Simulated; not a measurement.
# La4Sn2Zn10, r2SCAN: a self-consistent calculation at fixed positions

Program: an electronic-structure code (development build), plane waves with its own PAW datasets. The cell is strained, with displaced atoms. It was generated, and needn't be a real material.

## Input

Lengths are in Å, energies in eV and positions fractional. Keys for the starting density, mixing and convergence are left out.

```yaml
crystal:
  lattice:
    - [4.586369, 0.000772, 0.000223]
    - [2.291764, -8.400703, 0.005741]
    - [-0.000448, 0.006138, -9.219909]
  atoms:
    - { symbol: La, position: [0.81159, 0.411455, 0.742961] }
    - { symbol: La, position: [0.175534, 0.585592, 0.259957] }
    - { symbol: La, position: [0.997729, 0.009225, 0.999204] }
    - { symbol: La, position: [0.003472, 0.99749, 0.506131] }
    - { symbol: Sn, position: [0.451207, 0.108385, 0.743184] }
    - { symbol: Sn, position: [0.557565, 0.882111, 0.250403] }
    - { symbol: Zn, position: [0.193789, 0.624892, 0.881368] }
    - { symbol: Zn, position: [0.830413, 0.367415, 0.388249] }
    - { symbol: Zn, position: [0.791254, 0.378075, 0.109315] }
    - { symbol: Zn, position: [0.200227, 0.63065, 0.612263] }
    - { symbol: Zn, position: [0.351557, 0.3047, 0.975064] }
    - { symbol: Zn, position: [0.642444, 0.695325, 0.487559] }
    - { symbol: Zn, position: [0.687098, 0.692545, 0.014146] }
    - { symbol: Zn, position: [0.331786, 0.308071, 0.530983] }
    - { symbol: Zn, position: [0.605582, 0.788982, 0.741719] }
    - { symbol: Zn, position: [0.403154, 0.200108, 0.251994] }
kpoints:
  mp_grid: { grid: [4, 2, 2], shift: [0.5, 0.0, 0.0] }
magnetization:
  spin_polarized: false
scf:
  occupations: { method: fermi_dirac }
  lower_state_search: "off"
hamiltonian:
  pseudopotentials: { kind: paw }
  xc: r2scan
basis:
  ecutwfc: 500
```

## Result

- Free energy: -70400.5229 eV per cell, -4400.0327 eV per atom (its zero depends on the PAW datasets)
- Energy extrapolated to zero smearing: -70400.3873 eV per cell
- Valence electrons: 192
- k-points at the start of the run: 8
- Spin: not polarised

Electrons near each atom are the smooth valence density's integral over a sphere (radii in Å: La 1.40, Sn 1.40, Zn 1.40). The spheres may overlap, only waves up to 11 Å⁻¹ are summed, and the values aren't ionic charges.

| Atom | Electrons |
|---|---|
| La 1 | 8.21 |
| La 2 | 8.19 |
| La 3 | 8.11 |
| La 4 | 8.14 |
| Sn 5 | 12.49 |
| Sn 6 | 12.44 |
| Zn 7 | 11.28 |
| Zn 8 | 11.28 |
| Zn 9 | 11.26 |
| Zn 10 | 11.36 |
| Zn 11 | 11.29 |
| Zn 12 | 11.39 |
| Zn 13 | 11.29 |
| Zn 14 | 11.33 |
| Zn 15 | 11.26 |
| Zn 16 | 11.17 |

Long-wave Fourier components of the smooth valence density, as its integral over the cell times exp(-iG·r), in electrons:

| h k l | d, Å | Re | Im |
|---|---|---|---|
| 0 0 1 | 9.220 | -2.50 | 3.04 |
| 0 1 0 | 8.401 | -18.9 | 0.32 |
| 0 1 -1 | 6.214 | 11.2 | -0.28 |
| 0 1 1 | 6.206 | -11.9 | -1.99 |
| 0 0 2 | 4.610 | 3.19 | -2.68 |
| 1 0 0 | 4.425 | -24.8 | 1.00 |
| 1 1 0 | 4.424 | -28.5 | -0.17 |
| 0 2 0 | 4.200 | -26.7 | -1.33 |
| 0 1 -2 | 4.044 | -15.9 | 0.19 |
| 0 1 2 | 4.039 | -15.5 | -1.62 |
| 1 0 1 | 3.990 | 12.7 | 1.82 |
| 1 1 -1 | 3.989 | 10.9 | 1.75 |
| 1 0 -1 | 3.989 | -11.7 | 4.71 |
| 1 1 1 | 3.988 | -10.4 | 3.19 |

This state isn't known to be the ground state.
